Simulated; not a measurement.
# Sb2Te4Sn, HSE06: a self-consistent calculation at fixed positions

Program: an electronic-structure code (development build), plane waves with its own PAW datasets. The cell matches entry 1541874 of the Crystallography Open Database, at 0.987 times its volume per atom.

## Input

Lengths are in Å, energies in eV and positions fractional. Keys for the starting density, mixing and convergence are left out.

```yaml
crystal:
  lattice:
    - [4.290724, 0.0, 0.0]
    - [-2.145362, 3.715877, 0.0]
    - [-2.145362, 1.238626, 13.837835]
  atoms:
    - { symbol: Sb, position: [0.432, 0.568, 0.296] }
    - { symbol: Sb, position: [0.568, 0.432, 0.704] }
    - { symbol: Te, position: [0.146, 0.854, 0.438] }
    - { symbol: Te, position: [0.854, 0.146, 0.562] }
    - { symbol: Sn, position: [0.0, 0.0, 0.0] }
    - { symbol: Te, position: [0.284, 0.716, 0.852] }
    - { symbol: Te, position: [0.716, 0.284, 0.148] }
kpoints:
  mp_grid: { grid: [3, 3, 1], shift: [0, 0, 0] }
magnetization:
  spin_polarized: false
scf:
  occupations: { method: gaussian, width: 0.0401 }
hamiltonian:
  pseudopotentials: { kind: paw }
  xc: hse06
basis:
  ecutwfc: 420
```

## Result

The hybrid ran on the mesh above. Its free energy and density were then corrected to a 5×5×2 mesh, by adding the change that a PBE run showed between the two meshes.

- Free energy: -46943.1247 eV per cell, -6706.1607 eV per atom (its zero depends on the PAW datasets)
- Valence electrons: 108
- k-points at the start of the run: 4
- Spin: not polarised

Electrons near each atom are the smooth valence density's integral over a sphere (radii in Å: Sb 1.40, Te 1.40, Sn 1.40). The spheres may overlap, only waves up to 11 Å⁻¹ are summed, and the values aren't ionic charges.

| Atom | Electrons |
|---|---|
| Sb 1 | 12.83 |
| Sb 2 | 12.83 |
| Te 3 | 14.04 |
| Te 4 | 14.04 |
| Sn 5 | 11.98 |
| Te 6 | 14.04 |
| Te 7 | 14.04 |

Long-wave Fourier components of the smooth valence density, as its integral over the cell times exp(-iG·r), in electrons:

| h k l | d, Å | Re | Im |
|---|---|---|---|
| 0 0 1 | 13.838 | -4.87 | 0.00 |
| 0 0 2 | 6.919 | 2.19 | 0.00 |
| 0 0 3 | 4.613 | -4.78 | 0.00 |
| 1 0 0 | 3.701 | -0.51 | 0.00 |
| 1 -1 -1 | 3.701 | -0.50 | 0.00 |
| 0 1 0 | 3.701 | -0.51 | 0.00 |
| 1 0 -1 | 3.658 | -2.81 | 0.00 |
| 1 -1 0 | 3.658 | -2.80 | 0.00 |
| 0 1 1 | 3.658 | -2.81 | 0.00 |
| 1 0 1 | 3.498 | 2.03 | 0.00 |
| 1 -1 -2 | 3.498 | 2.03 | 0.00 |
| 0 1 -1 | 3.498 | 2.03 | 0.00 |
| 0 0 4 | 3.459 | -0.61 | 0.00 |
| 1 0 -2 | 3.392 | -1.53 | 0.00 |

This state isn't known to be the ground state.
